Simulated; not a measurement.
# Zn2AuCu, a composed functional: a self-consistent calculation at fixed positions

Program: an electronic-structure code (development build), plane waves with its own PAW datasets. The cell is strained, with displaced atoms. It was generated, and needn't be a real material.

## Input

Lengths are in Å, energies in eV and positions fractional. Keys for the starting density, mixing and convergence are left out.

```yaml
crystal:
  lattice:
    - [0.112939, 3.089626, 3.123931]
    - [3.091772, 0.137856, 3.099014]
    - [3.293142, 3.266079, -0.063514]
  atoms:
    - { symbol: Zn, position: [0.215289, 0.233625, 0.300286] }
    - { symbol: Zn, position: [0.850292, 0.661551, 0.80455] }
    - { symbol: Au, position: [0.932356, 0.014803, 0.081289] }
    - { symbol: Cu, position: [0.577086, 0.583042, 0.38194] }
kpoints:
  mp_grid: { grid: [5, 5, 5], shift: [0.0, 0.5, 0.0] }
magnetization:
  spin_polarized: false
scf:
  occupations: { method: fermi_dirac, width: 0.0808 }
  lower_state_search: "off"
hamiltonian:
  pseudopotentials: { kind: paw }
  xc: { exchange: r2scan, correlation: pbe }
basis:
  ecutwfc: 500
```

## Result

- Free energy: -26441.9004 eV per cell, -6610.4751 eV per atom (its zero depends on the PAW datasets)
- Energy extrapolated to zero smearing: -26441.8858 eV per cell
- Valence electrons: 62
- k-points at the start of the run: 63
- Spin: not polarised

Electrons near each atom are the smooth valence density's integral over a sphere (radii in Å: Zn 1.40, Au 1.40, Cu 1.40). The spheres may overlap, only waves up to 11 Å⁻¹ are summed, and the values aren't ionic charges.

| Atom | Electrons |
|---|---|
| Zn 1 | 11.49 |
| Zn 2 | 11.52 |
| Au 3 | 18.08 |
| Cu 4 | 18.80 |

Long-wave Fourier components of the smooth valence density, as its integral over the cell times exp(-iG·r), in electrons:

| h k l | d, Å | Re | Im |
|---|---|---|---|
| 0 0 1 | 3.782 | 0.64 | -17.7 |
| 1 1 1 | 3.682 | -5.63 | 2.52 |
| 1 0 0 | 3.506 | 5.68 | 11.2 |
| 0 1 0 | 3.470 | -4.19 | 5.16 |
| 1 1 0 | 3.142 | 2.63 | -10.8 |
| 0 1 1 | 3.123 | 7.62 | -3.67 |
| 1 0 1 | 3.097 | 13.0 | 10.7 |
| 1 1 2 | 2.318 | 30.0 | -6.85 |
| 1 0 -1 | 2.246 | 21.8 | -3.29 |
| 0 1 -1 | 2.217 | 21.8 | -0.15 |
| 2 1 1 | 2.195 | 26.9 | -10.8 |
| 1 2 1 | 2.186 | 29.9 | -9.10 |
| 1 -1 0 | 2.097 | 27.4 | -1.20 |
| 0 1 2 | 1.954 | -1.08 | -16.1 |

This state isn't known to be the ground state.
